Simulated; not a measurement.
# LaCuP3, PBEsol with spin-orbit coupling: a self-consistent calculation at fixed positions

Program: an electronic-structure code (development build), plane waves with its own PAW datasets. The cell is a known structure type with other elements put in, then strained and with its atoms displaced. It was generated, and needn't be a real material.

## Input

Lengths are in Å, energies in eV and positions fractional. Keys for the starting density, mixing and convergence are left out.

```yaml
crystal:
  lattice:
    - [0.083551, 4.183197, -0.012174]
    - [4.32111, 0.083551, 0.069914]
    - [2.117069, 2.14822, -5.35589]
  atoms:
    - { symbol: La, position: [0.113044, 0.10977, 0.722006] }
    - { symbol: Cu, position: [0.537489, 0.524545, 0.984395], spin: 1, spin_axis: [0.34442, 0.34949, -0.87134] }
    - { symbol: P, position: [0.882194, 0.370078, 0.232619] }
    - { symbol: P, position: [0.408209, 0.865542, 0.233782] }
    - { symbol: P, position: [0.754548, 0.813985, 0.498796] }
kpoints:
  mp_grid: { grid: [5, 5, 4], shift: [0.0, 0.5, 0.5] }
magnetization:
  noncollinear: true
  spin_orbit: true
scf:
  occupations: { method: fermi_dirac }
hamiltonian:
  pseudopotentials: { kind: paw_fr }
  xc: pbesol
basis:
  ecutwfc: 420
```

## Result

- Free energy: -14976.7665 eV per cell, -2995.3533 eV per atom (its zero depends on the PAW datasets)
- Energy extrapolated to zero smearing: -14976.7190 eV per cell
- Valence electrons: 45
- k-points at the start of the run: 100
- Spin: spinor wavefunctions, with every site's spin moment under 0.01 μB

Electrons near each atom are the smooth valence density's integral over a sphere (radii in Å: La 1.40, Cu 1.40, P 1.39). The spheres may overlap, only waves up to 11 Å⁻¹ are summed, and the values aren't ionic charges.

| Atom | Electrons |
|---|---|
| La 1 | 8.19 |
| Cu 2 | 18.63 |
| P 3 | 4.41 |
| P 4 | 4.33 |
| P 5 | 4.55 |

Long-wave Fourier components of the smooth valence density, as its integral over the cell times exp(-iG·r), in electrons:

| h k l | d, Å | Re | Im |
|---|---|---|---|
| 0 0 1 | 5.383 | 13.0 | 2.03 |
| 0 1 0 | 4.052 | -10.4 | 1.36 |
| 0 1 1 | 3.963 | -14.3 | 3.54 |
| 1 0 1 | 3.906 | -12.7 | 4.77 |
| 1 0 0 | 3.889 | -11.4 | 3.09 |
| 1 1 1 | 3.064 | 16.0 | -3.67 |
| 1 -1 0 | 2.946 | 16.5 | -0.06 |
| 0 1 -1 | 2.804 | -16.9 | -0.21 |
| 1 0 2 | 2.732 | -16.8 | 2.95 |
| 0 1 2 | 2.717 | -16.4 | 1.68 |
| 1 0 -1 | 2.714 | -15.8 | 1.01 |
| 0 0 2 | 2.691 | 9.32 | 1.05 |
| 1 1 0 | 2.684 | 11.9 | -10.4 |
| 1 1 2 | 2.643 | 10.4 | 2.99 |

This state isn't known to be the ground state.
